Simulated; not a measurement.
# Ni6F2, B3LYP5: a self-consistent calculation at fixed positions

Program: an electronic-structure code (development build), plane waves with its own PAW datasets. The cell is a known structure type with other elements put in, then strained and with its atoms displaced. It was generated, and needn't be a real material.

## Input

Lengths are in Å, energies in eV and positions fractional. Keys for the starting density, mixing and convergence are left out.

```yaml
crystal:
  lattice:
    - [2.490014, 4.267586, 0.009567]
    - [-2.477979, 4.260637, 0.030709]
    - [-0.017012, 0.018712, 3.929731]
  atoms:
    - { symbol: Ni, position: [0.86223, 0.786357, 0.284407] }
    - { symbol: Ni, position: [0.193335, 0.628754, 0.784499] }
    - { symbol: Ni, position: [0.31076, 0.818796, 0.258623] }
    - { symbol: Ni, position: [0.166981, 0.221972, 0.746498] }
    - { symbol: Ni, position: [0.856358, 0.35152, 0.207976] }
    - { symbol: Ni, position: [0.71475, 0.131612, 0.749719] }
    - { symbol: F, position: [0.291556, 0.310208, 0.251398] }
    - { symbol: F, position: [0.662817, 0.655415, 0.761895] }
kpoints:
  mp_grid: { grid: [3, 3, 3], shift: [0, 0, 0] }
magnetization:
  spin_polarized: false
scf:
  occupations: { method: fermi_dirac }
hamiltonian:
  pseudopotentials: { kind: paw }
  xc: b3lyp5
basis:
  ecutwfc: 420
```

## Result

The hybrid ran on the mesh above. Its free energy and density were then corrected to a 4×4×5 mesh, by adding the change that a BLYP run showed between the two meshes.

- Free energy: -36665.2480 eV per cell, -4583.1560 eV per atom (its zero depends on the PAW datasets)
- Valence electrons: 122
- k-points at the start of the run: 14
- Spin: not polarised

Electrons near each atom are the smooth valence density's integral over a sphere (radii in Å: Ni 1.38, F 0.96). The spheres may overlap, only waves up to 11 Å⁻¹ are summed, and the values aren't ionic charges.

| Atom | Electrons |
|---|---|
| Ni 1 | 17.86 |
| Ni 2 | 17.94 |
| Ni 3 | 17.67 |
| Ni 4 | 17.95 |
| Ni 5 | 17.93 |
| Ni 6 | 17.64 |
| F 7 | 6.74 |
| F 8 | 6.70 |

Long-wave Fourier components of the smooth valence density, as its integral over the cell times exp(-iG·r), in electrons:

| h k l | d, Å | Re | Im |
|---|---|---|---|
| 1 0 0 | 4.298 | 19.0 | -3.90 |
| 0 1 0 | 4.287 | -2.35 | 0.68 |
| 1 1 0 | 4.264 | 1.85 | 1.08 |
| 0 0 1 | 3.929 | 3.19 | 0.53 |
| 0 1 1 | 2.915 | 13.5 | -3.05 |
| 1 0 -1 | 2.904 | -7.59 | 3.76 |
| 1 1 1 | 2.903 | -14.4 | -2.55 |
| 1 0 1 | 2.896 | 10.0 | -5.48 |
| 0 1 -1 | 2.879 | -24.0 | -4.00 |
| 1 1 -1 | 2.876 | 21.2 | -3.05 |
| 1 -1 0 | 2.484 | -14.4 | 9.61 |
| 2 1 0 | 2.470 | -14.4 | 2.69 |
| 1 2 0 | 2.464 | -11.1 | 12.7 |
| 2 0 0 | 2.149 | -42.2 | 6.26 |

This state isn't known to be the ground state.
